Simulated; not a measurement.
# FeF6Rb2La, r2SCAN: a self-consistent calculation at fixed positions

Program: an electronic-structure code (development build), plane waves with its own PAW datasets. The cell is a known structure type with other elements put in, then strained and with its atoms displaced. It was generated, and needn't be a real material.

## Input

Lengths are in Å, energies in eV and positions fractional. Keys for the starting density, mixing and convergence are left out.

```yaml
crystal:
  lattice:
    - [-0.016443, 4.238159, 4.302626]
    - [4.26931, -0.034139, 4.320321]
    - [4.252388, 4.238932, -0.017216]
  atoms:
    - { symbol: Fe, position: [0.027677, 0.993546, 0.976923] }
    - { symbol: F, position: [0.786849, 0.240569, 0.171132] }
    - { symbol: F, position: [0.223776, 0.787706, 0.210789] }
    - { symbol: F, position: [0.245781, 0.769961, 0.77385] }
    - { symbol: F, position: [0.747349, 0.237434, 0.792505] }
    - { symbol: F, position: [0.249469, 0.20752, 0.773501] }
    - { symbol: F, position: [0.781149, 0.788837, 0.220902] }
    - { symbol: Rb, position: [0.235962, 0.246041, 0.262997] }
    - { symbol: Rb, position: [0.750313, 0.794237, 0.712138] }
    - { symbol: La, position: [0.498854, 0.511991, 0.490849] }
kpoints:
  mp_grid: { grid: [4, 4, 4], shift: [0.0, 0.5, 0.5] }
magnetization:
  spin_polarized: false
scf:
  occupations: { method: fermi_dirac }
  lower_state_search: "off"
hamiltonian:
  pseudopotentials: { kind: paw }
  xc: r2scan
total_charge: 1
basis:
  ecutwfc: 500
```

## Result

- Free energy: -22186.2148 eV per cell, -2218.6215 eV per atom (its zero depends on the PAW datasets)
- Energy extrapolated to zero smearing: -22186.2141 eV per cell
- Valence electrons: 86
- k-points at the start of the run: 32
- Spin: not polarised

Electrons near each atom are the smooth valence density's integral over a sphere (radii in Å: Fe 1.40, F 0.96, Rb 1.40, La 1.40). The spheres may overlap, only waves up to 11 Å⁻¹ are summed, and the values aren't ionic charges.

| Atom | Electrons |
|---|---|
| Fe 1 | 16.83 |
| F 2 | 6.75 |
| F 3 | 6.78 |
| F 4 | 6.79 |
| F 5 | 6.74 |
| F 6 | 6.76 |
| F 7 | 6.74 |
| Rb 8 | 7.45 |
| Rb 9 | 7.45 |
| La 10 | 8.09 |

Long-wave Fourier components of the smooth valence density, as its integral over the cell times exp(-iG·r), in electrons:

| h k l | d, Å | Re | Im |
|---|---|---|---|
| 0 1 0 | 4.970 | 15.2 | 0.64 |
| 0 0 1 | 4.944 | 14.1 | 2.12 |
| 1 0 0 | 4.943 | 11.0 | -2.54 |
| 1 1 1 | 4.917 | 14.6 | 0.20 |
| 1 1 0 | 4.320 | 21.1 | -1.77 |
| 0 1 1 | 4.269 | 21.0 | 0.51 |
| 1 0 1 | 4.255 | 20.8 | -2.47 |
| 0 1 -1 | 3.044 | 13.6 | -4.85 |
| 1 2 1 | 3.037 | 14.4 | -1.19 |
| 1 0 -1 | 3.036 | 13.8 | 0.98 |
| 1 -1 0 | 3.026 | 12.9 | -2.95 |
| 2 1 1 | 3.019 | 13.4 | -1.52 |
| 1 1 2 | 3.002 | 15.5 | 0.20 |
| 1 2 0 | 2.606 | 2.21 | 0.14 |

This state isn't known to be the ground state.
